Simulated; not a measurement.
# Sb4Cu2Pr2, PBE: a self-consistent calculation at fixed positions

Program: an electronic-structure code (development build), plane waves with its own PAW datasets. The cell is strained, with displaced atoms. It was generated, and needn't be a real material.

## Input

Lengths are in Å, energies in eV and positions fractional. Keys for the starting density, mixing and convergence are left out.

```yaml
crystal:
  lattice:
    - [4.293522, 0.011676, 0.015627]
    - [0.011676, 4.321416, 0.006363]
    - [0.03689, 0.015021, 10.235827]
  atoms:
    - { symbol: Sb, position: [0.232811, 0.250835, 0.658359] }
    - { symbol: Sb, position: [0.735141, 0.790432, 0.368493] }
    - { symbol: Cu, position: [0.792424, 0.230159, 0.986028], spin: 1.0 }
    - { symbol: Cu, position: [0.327583, 0.740567, 0.993546], spin: -1.0 }
    - { symbol: Pr, position: [0.291037, 0.285587, 0.252802], spin: 2.0 }
    - { symbol: Pr, position: [0.763425, 0.740478, 0.738442], spin: -2.0 }
    - { symbol: Sb, position: [0.735745, 0.23709, 0.518978] }
    - { symbol: Sb, position: [0.281582, 0.742775, 0.498169] }
kpoints:
  mp_grid: { grid: [4, 4, 2], shift: [0.0, 0.5, 0.5] }
magnetization:
  spin_polarized: true
scf:
  occupations: { method: cold, width: 0.2033 }
hamiltonian:
  pseudopotentials: { kind: paw }
  xc: pbe
basis:
  ecutwfc: 420
```

## Result

- Free energy: -53048.2167 eV per cell, -6631.0271 eV per atom (its zero depends on the PAW datasets)
- Energy extrapolated to zero smearing: -53048.2145 eV per cell
- Valence electrons: 124
- k-points at the start of the run: 16
- Spin: collinear
- Total spin moment of the cell: about 0.3 μB

Electrons near each atom are the smooth valence density's integral over a sphere (radii in Å: Sb 1.40, Cu 1.40, Pr 1.40). The spheres may overlap, only waves up to 11 Å⁻¹ are summed, and the values aren't ionic charges. The spin moments are the program's own, from other spheres that don't overlap.

| Atom | Electrons | Spin moment, μB |
|---|---|---|
| Sb 1 | 13.59 | 0.01 |
| Sb 2 | 13.73 | -0.01 |
| Cu 3 | 18.09 | 0.00 |
| Cu 4 | 18.09 | 0.00 |
| Pr 5 | 10.49 | 2.27 |
| Pr 6 | 10.59 | -2.11 |
| Sb 7 | 13.78 | 0.01 |
| Sb 8 | 13.76 | 0.00 |

Long-wave Fourier components of the smooth valence density, as its integral over the cell times exp(-iG·r), in electrons:

| h k l | d, Å | Re | Im |
|---|---|---|---|
| 0 0 1 | 10.236 | -9.69 | 5.36 |
| 0 0 2 | 5.118 | 33.4 | 1.80 |
| 0 1 0 | 4.321 | 1.91 | -0.02 |
| 1 0 0 | 4.293 | -7.90 | 1.82 |
| 0 1 1 | 3.985 | 2.59 | -2.13 |
| 0 1 -1 | 3.977 | -4.69 | -1.05 |
| 1 0 1 | 3.969 | -0.64 | 3.67 |
| 1 0 -1 | 3.949 | 0.22 | -5.04 |
| 0 0 3 | 3.412 | 30.6 | 4.58 |
| 0 1 2 | 3.307 | -14.8 | 6.12 |
| 1 0 2 | 3.301 | -20.9 | 2.15 |
| 0 1 -2 | 3.297 | 20.5 | 1.15 |
| 1 0 -2 | 3.278 | 10.6 | 5.64 |
| 1 1 0 | 3.054 | 16.9 | -4.65 |

This state isn't known to be the ground state. An open f shell has many self-consistent states, and a run often ends in a higher one.
